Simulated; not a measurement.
# Te4Ag2Sb2, r2SCAN: a self-consistent calculation at fixed positions

Program: an electronic-structure code (development build), plane waves with its own PAW datasets. The cell is a crystal's, with a point defect. It was generated, and needn't be a real material.

## Input

Lengths are in Å, energies in eV and positions fractional. Keys for the starting density, mixing and convergence are left out.

```yaml
crystal:
  lattice:
    - [8.286939, 0.111468, -0.103093]
    - [0.055734, 4.468162, -0.131959]
    - [-0.072898, -0.186619, 6.170947]
  atoms:
    - { symbol: Te, position: [0.996912, 0.063231, 0.995207] }
    - { symbol: Ag, position: [0.51331, 0.050065, 0.000967] }
    - { symbol: Te, position: [0.224254, 0.554919, 0.536282] }
    - { symbol: Te, position: [0.770973, 0.511389, 0.524196] }
    - { symbol: Sb, position: [0.970933, 0.022809, 0.475563] }
    - { symbol: Sb, position: [0.531921, 0.936435, 0.546941] }
    - { symbol: Te, position: [0.286546, 0.453522, 0.028869] }
    - { symbol: Ag, position: [0.741965, 0.516095, 0.025955] }
kpoints:
  mp_grid: { grid: [2, 4, 3], shift: [0.0, 0.0, 0.0] }
magnetization:
  spin_polarized: false
scf:
  occupations: { method: methfessel_paxton, width: 0.0871 }
  lower_state_search: "off"
hamiltonian:
  pseudopotentials: { kind: paw }
  xc: r2scan
basis:
  ecutwfc: 500
```

## Result

- Free energy: -56183.3322 eV per cell, -7022.9165 eV per atom (its zero depends on the PAW datasets)
- Energy extrapolated to zero smearing: -56183.3331 eV per cell
- Valence electrons: 132
- k-points at the start of the run: 14
- Spin: not polarised

Electrons near each atom are the smooth valence density's integral over a sphere (radii in Å: Te 1.40, Ag 1.40, Sb 1.40). The spheres may overlap, only waves up to 11 Å⁻¹ are summed, and the values aren't ionic charges.

| Atom | Electrons |
|---|---|
| Te 1 | 14.04 |
| Ag 2 | 18.06 |
| Te 3 | 14.01 |
| Te 4 | 14.23 |
| Sb 5 | 13.05 |
| Sb 6 | 13.00 |
| Te 7 | 14.03 |
| Ag 8 | 17.93 |

Long-wave Fourier components of the smooth valence density, as the integral over the cell of the density times exp(-iG·r), in electrons:

| h k l | d, Å | Re | Im |
|---|---|---|---|
| 1 0 0 | 8.283 | -3.06 | 10.6 |
| 0 0 1 | 6.162 | 9.29 | 2.03 |
| 1 0 -1 | 4.999 | -11.9 | 3.94 |
| 1 0 1 | 4.890 | -10.0 | -2.66 |
| 0 1 0 | 4.461 | -2.98 | -3.68 |
| 2 0 0 | 4.142 | -1.03 | 0.60 |
| 1 1 0 | 3.969 | -4.54 | -3.58 |
| 1 -1 0 | 3.888 | -1.11 | 4.32 |
| 0 1 -1 | 3.720 | 3.75 | -18.8 |
| 0 1 1 | 3.516 | -1.46 | -14.9 |
| 2 0 -1 | 3.475 | 0.68 | 0.46 |
| 1 1 -1 | 3.438 | -4.15 | 3.33 |
| 2 0 1 | 3.401 | 5.77 | 3.68 |
| 1 -1 1 | 3.350 | 4.85 | -16.2 |

This state isn't known to be the ground state.
